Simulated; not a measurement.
# Bi, PBE: a self-consistent calculation at fixed positions

Program: an electronic-structure code (development build), plane waves with its own PAW datasets. The system is an isolated atom, molecule or cluster in a periodic box.

## Input

Lengths are in Å, energies in eV and positions fractional. Keys for the starting density, mixing and convergence are left out.

```yaml
crystal:
  lattice:
    - [8.306402, 0.0, 0.0]
    - [0.0, 8.835708, 0.0]
    - [0.0, 0.0, 5.476926]
  atoms:
    - { symbol: Bi, position: [0.831122, 0.19603, 0.554051] }
kpoints:
  mp_grid: { grid: [1, 1, 1], shift: [0.0, 0.0, 0.0] }
magnetization:
  spin_polarized: false
scf:
  occupations: { method: fermi_dirac }
  lower_state_search: "off"
hamiltonian:
  pseudopotentials: { kind: paw }
  xc: pbe
basis:
  ecutwfc: 420
```

## Result

- Free energy: -12392.9413 eV per cell, -12392.9413 eV per atom (its zero depends on the PAW datasets)
- Energy extrapolated to zero smearing: -12392.7503 eV per cell
- Valence electrons: 15
- k-points at the start of the run: 1
- Spin: not polarised

Electrons near each atom are the smooth valence density's integral over a sphere (radii in Å: Bi 1.40). The spheres may overlap, only waves up to 11 Å⁻¹ are summed, and the values aren't ionic charges.

| Atom | Electrons |
|---|---|
| Bi 1 | 12.65 |

Long-wave Fourier components of the smooth valence density, as its integral over the cell times exp(-iG·r), in electrons:

| h k l | d, Å | Re | Im |
|---|---|---|---|
| 0 1 0 | 8.836 | 4.53 | -12.9 |
| 1 0 0 | 8.306 | 6.57 | 11.8 |
| 1 1 0 | 6.052 | 12.2 | -2.09 |
| 1 -1 0 | 6.052 | -8.15 | 9.26 |
| 0 0 1 | 5.477 | -11.5 | 4.05 |
| 0 1 1 | 4.655 | 0.01 | 11.2 |
| 0 1 -1 | 4.655 | -7.03 | 8.72 |
| 1 0 1 | 4.572 | -8.33 | -7.33 |
| 1 0 -1 | 4.572 | -1.88 | -10.9 |
| 0 2 0 | 4.418 | -8.26 | -6.66 |
| 2 0 0 | 4.153 | -5.35 | 8.70 |
| 1 1 1 | 4.061 | -8.97 | 5.02 |
| 1 1 -1 | 4.061 | -10.1 | -1.73 |
| 1 -1 1 | 4.061 | 3.84 | -9.54 |

This state isn't known to be the ground state.
